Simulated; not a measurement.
# Au3Ge3La3, a composed functional: a self-consistent calculation at fixed positions

Program: an electronic-structure code (development build), plane waves with its own PAW datasets. The cell is a slab in vacuum. It was generated, and needn't be a real material.

## Input

Lengths are in Å, energies in eV and positions fractional. Keys for the starting density, mixing and convergence are left out.

```yaml
crystal:
  lattice:
    - [7.367827, 0.0, 0.0]
    - [-3.645291, -6.399806, 0.0]
    - [0.0, 0.0, 19.2501443]
  atoms:
    - { symbol: Au, position: [0.000654, 0.00433, 0.44155513] }
    - { symbol: Ge, position: [0.989297, 0.231709, 0.54936644] }
    - { symbol: Ge, position: [0.748204, 0.753536, 0.55569675] }
    - { symbol: Ge, position: [0.245578, 0.993594, 0.55844487] }
    - { symbol: Au, position: [0.683108, 0.340391, 0.55343976] }
    - { symbol: Au, position: [0.352292, 0.678075, 0.55540298] }
    - { symbol: La, position: [0.999158, 0.590786, 0.44455172] }
    - { symbol: La, position: [0.41261, 0.419856, 0.44349764] }
    - { symbol: La, position: [0.59839, 0.009858, 0.44628717] }
kpoints:
  mp_grid: { grid: [3, 3, 1], shift: [0.0, 0.0, 0.0] }
magnetization:
  spin_polarized: false
scf:
  occupations: { method: gaussian, width: 0.0279 }
  lower_state_search: "off"
hamiltonian:
  pseudopotentials: { kind: paw }
  xc:
    exchange: { pbe: { weight: 1.0, kappa: 0.585, mu: 0.1147 } }
    correlation: lda
efield:
  axis: 3
  dipole_correction: true
  amplitude: 0.166
basis:
  ecutwfc: 420
```

## Result

- Free energy: -70642.1199 eV per cell, -7849.1244 eV per atom (its zero depends on the PAW datasets)
- Energy extrapolated to zero smearing: -70642.1159 eV per cell
- Valence electrons: 132
- k-points at the start of the run: 5
- Spin: not polarised

Electrons near each atom are the smooth valence density's integral over a sphere (radii in Å: Au 1.40, Ge 1.40, La 1.40). The spheres may overlap, only waves up to 11 Å⁻¹ are summed, and the values aren't ionic charges.

| Atom | Electrons |
|---|---|
| Au 1 | 17.88 |
| Ge 2 | 12.72 |
| Ge 3 | 12.70 |
| Ge 4 | 12.62 |
| Au 5 | 17.83 |
| Au 6 | 17.84 |
| La 7 | 8.21 |
| La 8 | 8.20 |
| La 9 | 8.24 |

Long-wave Fourier components of the smooth valence density, as its integral over the cell times exp(-iG·r), in electrons:

| h k l | d, Å | Re | Im |
|---|---|---|---|
| 0 0 1 | 19.250 | -122 | 8.94 |
| 0 0 2 | 9.625 | 95.0 | -17.4 |
| 0 0 3 | 6.417 | -58.0 | 24.4 |
| 1 0 0 | 6.402 | 7.38 | 3.24 |
| 0 1 0 | 6.400 | 9.03 | 1.05 |
| 1 -1 0 | 6.369 | 7.42 | 1.96 |
| 1 0 1 | 6.075 | -7.29 | -9.28 |
| 1 0 -1 | 6.075 | -6.42 | 2.93 |
| 0 1 1 | 6.073 | -9.58 | -5.22 |
| 0 1 -1 | 6.073 | -6.87 | 3.69 |
| 1 -1 1 | 6.046 | -6.47 | -7.59 |
| 1 -1 -1 | 6.046 | -6.94 | 3.56 |
| 1 0 2 | 5.331 | 6.30 | 13.9 |
| 1 0 -2 | 5.331 | 4.54 | -7.90 |

This state isn't known to be the ground state.
